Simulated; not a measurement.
# Ca2F2Cl2, r2SCAN: a self-consistent calculation at fixed positions

Program: an electronic-structure code (development build), plane waves with its own PAW datasets. The cell is a known structure type with other elements put in, at an estimated volume. It was generated, and needn't be a real material.

## Input

Lengths are in Å, energies in eV and positions fractional. Keys for the starting density, mixing and convergence are left out.

```yaml
crystal:
  lattice:
    - [4.0564, 0.0, 0.0]
    - [0.0, 4.0564, 0.0]
    - [0.0, 0.0, 6.840695]
  atoms:
    - { symbol: Ca, position: [0.25, 0.25, 0.2015] }
    - { symbol: Ca, position: [0.75, 0.75, 0.7985] }
    - { symbol: F, position: [0.75, 0.25, 0.0] }
    - { symbol: F, position: [0.25, 0.75, 0.0] }
    - { symbol: Cl, position: [0.25, 0.25, 0.6429] }
    - { symbol: Cl, position: [0.75, 0.75, 0.3571] }
kpoints:
  mp_grid: { grid: [5, 5, 3], shift: [0.5, 0.5, 0.0] }
magnetization:
  spin_polarized: false
scf:
  occupations: { method: fermi_dirac }
  lower_state_search: "off"
hamiltonian:
  pseudopotentials: { kind: paw }
  xc: r2scan
basis:
  ecutwfc: 500
```

## Result

- Free energy: -7444.9753 eV per cell, -1240.8292 eV per atom (its zero depends on the PAW datasets)
- Energy extrapolated to zero smearing: -7444.9753 eV per cell
- Valence electrons: 48
- k-points at the start of the run: 12
- Spin: not polarised

Electrons near each atom are the smooth valence density's integral over a sphere (radii in Å: Ca 1.40, F 0.96, Cl 1.28). The spheres may overlap, only waves up to 11 Å⁻¹ are summed, and the values aren't ionic charges.

| Atom | Electrons |
|---|---|
| Ca 1 | 8.29 |
| Ca 2 | 8.29 |
| F 3 | 6.74 |
| F 4 | 6.74 |
| Cl 5 | 6.26 |
| Cl 6 | 6.26 |

Long-wave Fourier components of the smooth valence density, as its integral over the cell times exp(-iG·r), in electrons:

| h k l | d, Å | Re | Im |
|---|---|---|---|
| 0 0 1 | 6.841 | 10.9 | 0.00 |
| 0 1 1 | 3.489 | -5.16 | 0.00 |
| 0 1 -1 | 3.489 | 5.16 | 0.00 |
| 1 0 1 | 3.489 | -5.16 | 0.00 |
| 1 0 -1 | 3.489 | 5.16 | 0.00 |
| 0 0 2 | 3.420 | -0.09 | 0.00 |
| 1 1 0 | 2.868 | -6.55 | 0.00 |
| 1 -1 0 | 2.868 | 6.55 | 0.00 |
| 1 1 1 | 2.645 | 10.9 | 0.00 |
| 1 1 -1 | 2.645 | 10.9 | 0.00 |
| 1 -1 1 | 2.645 | -10.9 | 0.00 |
| 1 -1 -1 | 2.645 | -10.9 | 0.00 |
| 0 1 2 | 2.615 | -11.2 | 0.00 |
| 0 1 -2 | 2.615 | 11.2 | 0.00 |

This state isn't known to be the ground state.
